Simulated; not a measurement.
# Mn4O8V2, PBE +U: a self-consistent calculation at fixed positions

Program: an electronic-structure code (development build), plane waves with its own PAW datasets. The cell is a known structure type with other elements put in, at an estimated volume. It was generated, and needn't be a real material.

## Input

Lengths are in Å, energies in eV and positions fractional. Keys for the starting density, mixing and convergence are left out.

```yaml
crystal:
  lattice:
    - [0.0, 4.3050858, 4.3050858]
    - [4.3050858, 0.0, 4.3050858]
    - [4.3050858, 4.3050858, 0.0]
  atoms:
    - { symbol: Mn, position: [0.625, 0.625, 0.625] }
    - { symbol: Mn, position: [0.125, 0.625, 0.625] }
    - { symbol: Mn, position: [0.625, 0.625, 0.125] }
    - { symbol: Mn, position: [0.625, 0.125, 0.625] }
    - { symbol: O, position: [0.38, 0.38, 0.38] }
    - { symbol: O, position: [0.39, 0.87, 0.87] }
    - { symbol: O, position: [0.38, 0.38, 0.86] }
    - { symbol: O, position: [0.87, 0.39, 0.87] }
    - { symbol: O, position: [0.86, 0.38, 0.38] }
    - { symbol: O, position: [0.87, 0.87, 0.87] }
    - { symbol: O, position: [0.38, 0.86, 0.38] }
    - { symbol: O, position: [0.87, 0.87, 0.39] }
    - { symbol: V, position: [0.0, 0.0, 0.0] }
    - { symbol: V, position: [0.25, 0.25, 0.25] }
kpoints:
  mp_grid: { grid: [4, 4, 4], shift: [0.0, 0.0, 0.0] }
magnetization:
  spin_polarized: true
scf:
  occupations: { method: fermi_dirac, width: 0.0582 }
hamiltonian:
  pseudopotentials: { kind: paw }
  xc: pbe
  hubbard:
    projectors: all-electron-ortho-atomic
    sites:
      - { species: Mn, l: d, u_eff: 6.67 }
      - { species: V, l: d, u_eff: 1.79 }
basis:
  ecutwfc: 420
```

## Result

- Free energy: -25954.8052 eV per cell, -1853.9147 eV per atom (its zero depends on the PAW datasets)
- Energy extrapolated to zero smearing: -25954.7801 eV per cell
- Valence electrons: 134
- k-points at the start of the run: 36 (the crystal's symmetry wasn't imposed)
- Spin: collinear
- Total spin moment of the cell: about 22.0 μB

Electrons near each atom are the smooth valence density's integral over a sphere (radii in Å: Mn 1.40, O 0.95, V 1.40). The spheres may overlap, only waves up to 11 Å⁻¹ are summed, and the values aren't ionic charges. The spin moments are the program's own, from other spheres that don't overlap.

| Atom | Electrons | Spin moment, μB |
|---|---|---|
| Mn 1 | 14.44 | 4.13 |
| Mn 2 | 14.44 | 4.13 |
| Mn 3 | 14.44 | 4.13 |
| Mn 4 | 14.44 | 4.13 |
| O 5 | 5.73 | -0.06 |
| O 6 | 5.73 | -0.06 |
| O 7 | 5.73 | -0.06 |
| O 8 | 5.73 | -0.06 |
| O 9 | 5.73 | -0.06 |
| O 10 | 5.73 | -0.06 |
| O 11 | 5.73 | -0.06 |
| O 12 | 5.73 | -0.06 |
| V 13 | 12.61 | 1.32 |
| V 14 | 12.61 | 1.32 |

Long-wave Fourier components of the smooth valence density, as its integral over the cell times exp(-iG·r), in electrons:

| h k l | d, Å | Re | Im |
|---|---|---|---|
| 0 0 1 | 4.971 | -8.86 | 8.86 |
| 0 1 0 | 4.971 | -8.86 | 8.86 |
| 1 0 0 | 4.971 | -8.86 | 8.86 |
| 1 1 1 | 4.971 | -8.86 | -8.86 |
| 0 1 -1 | 3.044 | 16.6 | 0.00 |
| 1 0 -1 | 3.044 | 16.6 | 0.00 |
| 1 1 2 | 3.044 | 16.6 | 0.00 |
| 1 2 1 | 3.044 | 16.6 | 0.00 |
| 1 -1 0 | 3.044 | 16.6 | 0.00 |
| 2 1 1 | 3.044 | 16.6 | 0.00 |
| 0 1 2 | 2.596 | 20.4 | 20.4 |
| 0 2 1 | 2.596 | 20.4 | 20.4 |
| 1 0 2 | 2.596 | 20.4 | 20.4 |
| 1 1 -1 | 2.596 | 20.4 | -20.4 |

This state isn't known to be the ground state.
